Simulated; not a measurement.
# Rh2Ce4In16, a composed functional: a self-consistent calculation at fixed positions

Program: an electronic-structure code (development build), plane waves with its own PAW datasets. The cell is strained, with displaced atoms. It was generated, and needn't be a real material.

## Input

Lengths are in Å, energies in eV and positions fractional. Keys for the starting density, mixing and convergence are left out.

```yaml
crystal:
  lattice:
    - [9.454834, 0.042602, -0.015427]
    - [0.021301, 4.712887, -0.012448]
    - [-0.020242, -0.032667, 12.369313]
  atoms:
    - { symbol: Rh, position: [0.996444, 0.025423, 0.010377] }
    - { symbol: Rh, position: [0.495516, 0.012724, 0.002265] }
    - { symbol: Ce, position: [0.984559, 0.04375, 0.305259] }
    - { symbol: Ce, position: [0.537225, 0.974239, 0.315138] }
    - { symbol: Ce, position: [0.003869, 0.004787, 0.703528] }
    - { symbol: Ce, position: [0.492652, 0.987481, 0.678617] }
    - { symbol: In, position: [0.240474, 0.974189, 0.533925] }
    - { symbol: In, position: [0.732681, 0.056962, 0.479341] }
    - { symbol: In, position: [0.995597, 0.515961, 0.491415] }
    - { symbol: In, position: [0.494041, 0.513605, 0.494937] }
    - { symbol: In, position: [0.265043, 0.988134, 0.135308] }
    - { symbol: In, position: [0.732157, 0.045609, 0.124182] }
    - { symbol: In, position: [0.006305, 0.524357, 0.121583] }
    - { symbol: In, position: [0.51277, 0.434505, 0.147615] }
    - { symbol: In, position: [0.28312, 0.950214, 0.851398] }
    - { symbol: In, position: [0.747711, 0.014689, 0.860869] }
    - { symbol: In, position: [0.028967, 0.462713, 0.862062] }
    - { symbol: In, position: [0.484877, 0.571657, 0.875437] }
    - { symbol: In, position: [0.226107, 0.511377, 0.276545] }
    - { symbol: In, position: [0.739951, 0.508284, 0.299091] }
    - { symbol: In, position: [0.219366, 0.496048, 0.717002] }
    - { symbol: In, position: [0.727739, 0.478282, 0.693751] }
kpoints:
  mp_grid: { grid: [2, 4, 2], shift: [0.5, 0.0, 0.5] }
magnetization:
  spin_polarized: false
scf:
  occupations: { method: fermi_dirac }
  lower_state_search: "off"
hamiltonian:
  pseudopotentials: { kind: paw }
  xc: { exchange: { b88: 0.4, slater: 0.6 }, correlation: lyp }
basis:
  ecutwfc: 420
```

## Result

- Free energy: -126089.6024 eV per cell, -5731.3456 eV per atom (its zero depends on the PAW datasets)
- Energy extrapolated to zero smearing: -126089.1237 eV per cell
- Valence electrons: 290
- k-points at the start of the run: 8
- Spin: not polarised

Electrons near each atom are the smooth valence density's integral over a sphere (radii in Å: Rh 1.40, Ce 1.40, In 1.40). The spheres may overlap, only waves up to 11 Å⁻¹ are summed, and the values aren't ionic charges.

| Atom | Electrons |
|---|---|
| Rh 1 | 16.08 |
| Rh 2 | 16.24 |
| Ce 3 | 9.36 |
| Ce 4 | 9.50 |
| Ce 5 | 9.43 |
| Ce 6 | 9.43 |
| In 7 | 11.50 |
| In 8 | 11.59 |
| In 9 | 11.45 |
| In 10 | 11.51 |
| In 11 | 11.51 |
| In 12 | 11.60 |
| In 13 | 11.56 |
| In 14 | 11.61 |
| In 15 | 11.68 |
| In 16 | 11.47 |
| In 17 | 11.62 |
| In 18 | 11.59 |
| In 19 | 11.54 |
| In 20 | 11.65 |
| In 21 | 11.70 |
| In 22 | 11.49 |

Long-wave Fourier components of the smooth valence density, as its integral over the cell times exp(-iG·r), in electrons:

| h k l | d, Å | Re | Im |
|---|---|---|---|
| 0 0 1 | 12.369 | 20.3 | -0.49 |
| 1 0 0 | 9.454 | -3.96 | 0.15 |
| 1 0 -1 | 7.523 | -10.3 | -5.55 |
| 1 0 1 | 7.500 | 10.4 | -4.51 |
| 0 0 2 | 6.185 | -2.99 | -3.79 |
| 1 0 -2 | 5.183 | 4.13 | 4.96 |
| 1 0 2 | 5.168 | -9.26 | 3.49 |
| 2 0 0 | 4.727 | 20.1 | -14.0 |
| 0 1 0 | 4.713 | 19.0 | -4.64 |
| 2 0 -1 | 4.420 | 30.2 | 8.64 |
| 0 1 -1 | 4.412 | 33.3 | -5.63 |
| 2 0 1 | 4.411 | 23.4 | 3.41 |
| 0 1 1 | 4.396 | 21.7 | -0.30 |
| 1 1 0 | 4.233 | 6.45 | -1.94 |

This state isn't known to be the ground state.
